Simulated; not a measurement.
# O2Be2Br6, PBE0: a self-consistent calculation at fixed positions

Program: an electronic-structure code (development build), plane waves with its own PAW datasets. The cell is a known structure type with other elements put in, then strained and with its atoms displaced. It was generated, and needn't be a real material.

## Input

Lengths are in Å, energies in eV and positions fractional. Keys for the starting density, mixing and convergence are left out.

```yaml
crystal:
  lattice:
    - [0.00796, 3.779699, 0.125966]
    - [8.23134, -1.872462, -0.102703]
    - [3.689879, -0.270479, -8.172295]
  atoms:
    - { symbol: O, position: [0.67629, 0.473111, 0.568182] }
    - { symbol: O, position: [0.380297, 0.55996, 0.40852] }
    - { symbol: Be, position: [0.202568, 0.383826, 0.676658] }
    - { symbol: Be, position: [0.781796, 0.594849, 0.306399] }
    - { symbol: Br, position: [0.348393, 0.664696, 0.742022] }
    - { symbol: Br, position: [0.643205, 0.339321, 0.252952] }
    - { symbol: Br, position: [0.629721, 0.229891, 0.951836] }
    - { symbol: Br, position: [0.420423, 0.77787, 0.052941] }
    - { symbol: Br, position: [0.026069, 0.100623, 0.645202] }
    - { symbol: Br, position: [0.971702, 0.899455, 0.335957] }
kpoints:
  mp_grid: { grid: [3, 2, 1], shift: [0, 0, 0] }
magnetization:
  spin_polarized: false
scf:
  occupations: { method: methfessel_paxton, width: 0.2539 }
hamiltonian:
  pseudopotentials: { kind: paw }
  xc: pbe0
basis:
  ecutwfc: 420
```

## Result

The hybrid ran on the mesh above. Its free energy and density were then corrected to a 5×3×3 mesh, by adding the change that a PBE run showed between the two meshes.

- Free energy: -18021.9245 eV per cell, -1802.1924 eV per atom (its zero depends on the PAW datasets)
- Valence electrons: 58
- k-points at the start of the run: 4
- Spin: not polarised

Electrons near each atom are the smooth valence density's integral over a sphere (radii in Å: O 0.95, Be 1.31, Br 1.40). The spheres may overlap, only waves up to 11 Å⁻¹ are summed, and the values aren't ionic charges.

| Atom | Electrons |
|---|---|
| O 1 | 5.43 |
| O 2 | 5.46 |
| Be 3 | 1.28 |
| Be 4 | 1.79 |
| Br 5 | 5.79 |
| Br 6 | 5.87 |
| Br 7 | 5.81 |
| Br 8 | 5.82 |
| Br 9 | 5.84 |
| Br 10 | 5.78 |

Long-wave Fourier components of the smooth valence density, as its integral over the cell times exp(-iG·r), in electrons:

| h k l | d, Å | Re | Im |
|---|---|---|---|
| 0 0 1 | 8.141 | -7.00 | -1.41 |
| 0 1 0 | 7.487 | -8.03 | 1.01 |
| 0 1 1 | 7.206 | 9.40 | -0.22 |
| 0 1 -1 | 4.632 | 4.82 | -1.08 |
| 0 1 2 | 4.434 | -3.44 | -1.50 |
| 0 2 1 | 4.113 | -5.34 | 1.79 |
| 0 0 2 | 4.070 | -0.32 | -0.17 |
| 0 2 0 | 3.743 | -0.11 | -1.29 |
| 1 0 0 | 3.687 | -8.46 | 1.96 |
| 1 -1 0 | 3.632 | 2.85 | 0.39 |
| 0 2 2 | 3.603 | 0.28 | -0.86 |
| 1 -1 -1 | 3.542 | -7.23 | 2.07 |
| 1 0 1 | 3.406 | -1.46 | 1.04 |
| 1 0 -1 | 3.313 | -6.02 | -1.44 |

This state isn't known to be the ground state.
